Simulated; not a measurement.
# Cu2Rh2As4AuN, PBE: a self-consistent calculation at fixed positions

Program: an electronic-structure code (development build), plane waves with its own PAW datasets. The cell is a stack of two films. It was generated, and needn't be a real material.

## Input

Lengths are in Å, energies in eV and positions fractional. Keys for the starting density, mixing and convergence are left out.

```yaml
crystal:
  lattice:
    - [3.449206, -0.003573, 0.013712]
    - [0.004259, -4.109687, 0.018383]
    - [0.045007, -0.050623, 11.250177]
  atoms:
    - { symbol: Cu, position: [0.996134, 0.811405, 0.293051] }
    - { symbol: Cu, position: [0.591985, 0.281797, 0.323967] }
    - { symbol: Rh, position: [0.03971, 0.218277, 0.081981] }
    - { symbol: Rh, position: [0.518275, 0.805672, 0.512565] }
    - { symbol: As, position: [0.067651, 0.802411, 0.700805] }
    - { symbol: As, position: [0.479248, 0.283486, 0.707679] }
    - { symbol: As, position: [0.543255, 0.762574, 0.175787] }
    - { symbol: As, position: [0.075999, 0.262126, 0.437719] }
    - { symbol: Au, position: [0.651415, 0.64186, 0.910628] }
    - { symbol: "N", position: [0.657422, 0.15595, 0.908947] }
kpoints:
  mp_grid: { grid: [5, 5, 2], shift: [0.5, 0.0, 0.5] }
magnetization:
  spin_polarized: false
scf:
  occupations: { method: fermi_dirac }
hamiltonian:
  pseudopotentials: { kind: paw }
  xc: pbe
basis:
  ecutwfc: 420
```

## Result

- Free energy: -59007.7930 eV per cell, -5900.7793 eV per atom (its zero depends on the PAW datasets)
- Energy extrapolated to zero smearing: -59007.6834 eV per cell
- Valence electrons: 156
- k-points at the start of the run: 25
- Spin: not polarised

Electrons near each atom are the smooth valence density's integral over a sphere (radii in Å: Cu 1.40, Rh 1.40, As 1.40, Au 1.40, N 1.02). The spheres may overlap, only waves up to 11 Å⁻¹ are summed, and the values aren't ionic charges.

| Atom | Electrons |
|---|---|
| Cu 1 | 19.13 |
| Cu 2 | 19.13 |
| Rh 3 | 15.87 |
| Rh 4 | 16.11 |
| As 5 | 14.06 |
| As 6 | 13.99 |
| As 7 | 14.38 |
| As 8 | 14.46 |
| Au 9 | 17.97 |
| N 10 | 4.66 |

Long-wave Fourier components of the smooth valence density, as its integral over the cell times exp(-iG·r), in electrons:

| h k l | d, Å | Re | Im |
|---|---|---|---|
| 0 0 1 | 11.250 | -10.9 | -19.6 |
| 0 0 2 | 5.625 | -14.7 | 11.2 |
| 0 1 0 | 4.110 | 4.59 | 6.13 |
| 0 1 1 | 3.871 | -11.7 | -4.37 |
| 0 1 -1 | 3.849 | -2.71 | 8.84 |
| 0 0 3 | 3.750 | 14.7 | -1.64 |
| 1 0 0 | 3.449 | -8.96 | 12.9 |
| 0 1 2 | 3.333 | 4.56 | -17.9 |
| 1 0 1 | 3.305 | 6.90 | 1.04 |
| 0 1 -2 | 3.304 | -9.67 | 1.20 |
| 1 0 -1 | 3.290 | -3.91 | 21.0 |
| 1 0 2 | 2.951 | -18.0 | -3.88 |
| 1 0 -2 | 2.930 | 16.1 | 2.90 |
| 0 0 4 | 2.812 | 3.52 | 9.08 |

This state isn't known to be the ground state.
